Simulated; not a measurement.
# Eu2O2, r2SCAN +U: a self-consistent calculation at fixed positions

Program: an electronic-structure code (development build), plane waves with its own PAW datasets. The cell is a known structure type with other elements put in, at an estimated volume. It was generated, and needn't be a real material.

## Input

Lengths are in Å, energies in eV and positions fractional. Keys for the starting density, mixing and convergence are left out.

```yaml
crystal:
  lattice:
    - [5.13973788, 2.56986894, 2.56986894]
    - [2.56986894, 5.13973788, 2.56986894]
    - [2.56986894, 2.56986894, 5.13973788]
  atoms:
    - { symbol: Eu, position: [0.0, 0.0, 0.0], spin: 7.0 }
    - { symbol: Eu, position: [0.5, 0.5, 0.5], spin: 7.0 }
    - { symbol: O, position: [0.25, 0.25, 0.25] }
    - { symbol: O, position: [0.75, 0.75, 0.75] }
kpoints:
  mp_grid: { grid: [6, 6, 6], shift: [0.5, 0.5, 0.5] }
magnetization:
  spin_polarized: true
scf:
  occupations: { method: gaussian, width: 0.016 }
hamiltonian:
  pseudopotentials: { kind: paw }
  xc: r2scan
  hubbard:
    projectors: all-electron-ortho-atomic
    sites: [{ species: Eu, l: f, u_eff: 5.92 }]
basis:
  ecutwfc: 500
```

## Result

- Free energy: -18703.7009 eV per cell, -4675.9252 eV per atom (its zero depends on the PAW datasets)
- Energy extrapolated to zero smearing: -18703.7009 eV per cell
- Valence electrons: 46
- k-points at the start of the run: 28
- Spin: collinear
- Total spin moment of the cell: about 14.0 μB

Electrons near each atom are the smooth valence density's integral over a sphere (radii in Å: Eu 1.40, O 0.95). The spheres may overlap, only waves up to 11 Å⁻¹ are summed, and the values aren't ionic charges. The spin moments are the program's own, from other spheres that don't overlap.

| Atom | Electrons | Spin moment, μB |
|---|---|---|
| Eu 1 | 14.94 | 6.81 |
| Eu 2 | 14.94 | 6.81 |
| O 3 | 5.66 | -0.09 |
| O 4 | 5.66 | -0.09 |

Long-wave Fourier components of the smooth valence density, as its integral over the cell times exp(-iG·r), in electrons:

| h k l | d, Å | Re | Im |
|---|---|---|---|
| 2 2 2 | 2.967 | 10.4 | 0.00 |
| 0 1 1 | 2.967 | 10.4 | 0.00 |
| 1 0 1 | 2.967 | 10.4 | 0.00 |
| 1 1 0 | 2.967 | 10.4 | 0.00 |
| 1 2 1 | 2.570 | 25.2 | 0.00 |
| 2 1 1 | 2.570 | 25.2 | 0.00 |
| 1 1 2 | 2.570 | 25.2 | 0.00 |
| 1 -1 0 | 1.817 | 15.4 | 0.00 |
| 3 2 3 | 1.817 | 15.4 | 0.00 |
| 3 3 2 | 1.817 | 15.4 | 0.00 |
| 2 3 3 | 1.817 | 15.4 | 0.00 |
| 0 1 -1 | 1.817 | 15.4 | 0.00 |
| 1 0 -1 | 1.817 | 15.4 | 0.00 |
| 3 1 2 | 1.550 | 3.51 | 0.00 |

This state isn't known to be the ground state.
